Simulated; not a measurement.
# BaAg, r2SCAN: a self-consistent calculation at fixed positions

Program: an electronic-structure code (development build), plane waves with its own PAW datasets. The cell is a known structure type with other elements put in, then strained and with its atoms displaced. It was generated, and needn't be a real material.

## Input

Lengths are in Å, energies in eV and positions fractional. Keys for the starting density, mixing and convergence are left out.

```yaml
crystal:
  lattice:
    - [3.917659, -0.032406, 0.034681]
    - [-0.032406, 3.951377, 0.057669]
    - [0.034681, 0.057669, 3.529364]
  atoms:
    - { symbol: Ba, position: [0.947456, 0.04232, 0.034456] }
    - { symbol: Ag, position: [0.551811, 0.541273, 0.391641] }
kpoints:
  mp_grid: { grid: [5, 5, 5], shift: [0.5, 0.0, 0.0] }
magnetization:
  spin_polarized: false
scf:
  occupations: { method: fermi_dirac }
  lower_state_search: "off"
hamiltonian:
  pseudopotentials: { kind: paw }
  xc: r2scan
basis:
  ecutwfc: 500
```

## Result

- Free energy: -13567.8112 eV per cell, -6783.9056 eV per atom (its zero depends on the PAW datasets)
- Energy extrapolated to zero smearing: -13567.7816 eV per cell
- Valence electrons: 29
- k-points at the start of the run: 63
- Spin: not polarised

Electrons near each atom are the smooth valence density's integral over a sphere (radii in Å: Ba 1.40, Ag 1.40). The spheres may overlap, only waves up to 11 Å⁻¹ are summed, and the values aren't ionic charges.

| Atom | Electrons |
|---|---|
| Ba 1 | 7.52 |
| Ag 2 | 18.21 |

Long-wave Fourier components of the smooth valence density, as the integral over the cell of the density times exp(-iG·r), in electrons:

| h k l | d, Å | Re | Im |
|---|---|---|---|
| 0 1 0 | 3.950 | -9.50 | 2.48 |
| 1 0 0 | 3.917 | -9.28 | 6.38 |
| 0 0 1 | 3.528 | -6.60 | -9.78 |
| 1 -1 0 | 2.805 | 14.4 | 0.84 |
| 1 1 0 | 2.758 | 12.7 | -6.37 |
| 0 1 1 | 2.673 | 12.8 | 3.48 |
| 1 0 1 | 2.646 | 13.3 | 4.25 |
| 1 0 -1 | 2.597 | 8.08 | -8.19 |
| 0 1 -1 | 2.591 | 9.05 | -9.16 |
| 1 1 1 | 2.211 | -7.84 | -1.14 |
| 1 -1 -1 | 2.205 | -5.78 | 7.55 |
| 1 -1 1 | 2.187 | -6.21 | -4.82 |
| 1 1 -1 | 2.136 | -1.35 | 9.01 |
| 0 2 0 | 1.975 | 7.82 | -4.48 |

This state isn't known to be the ground state.
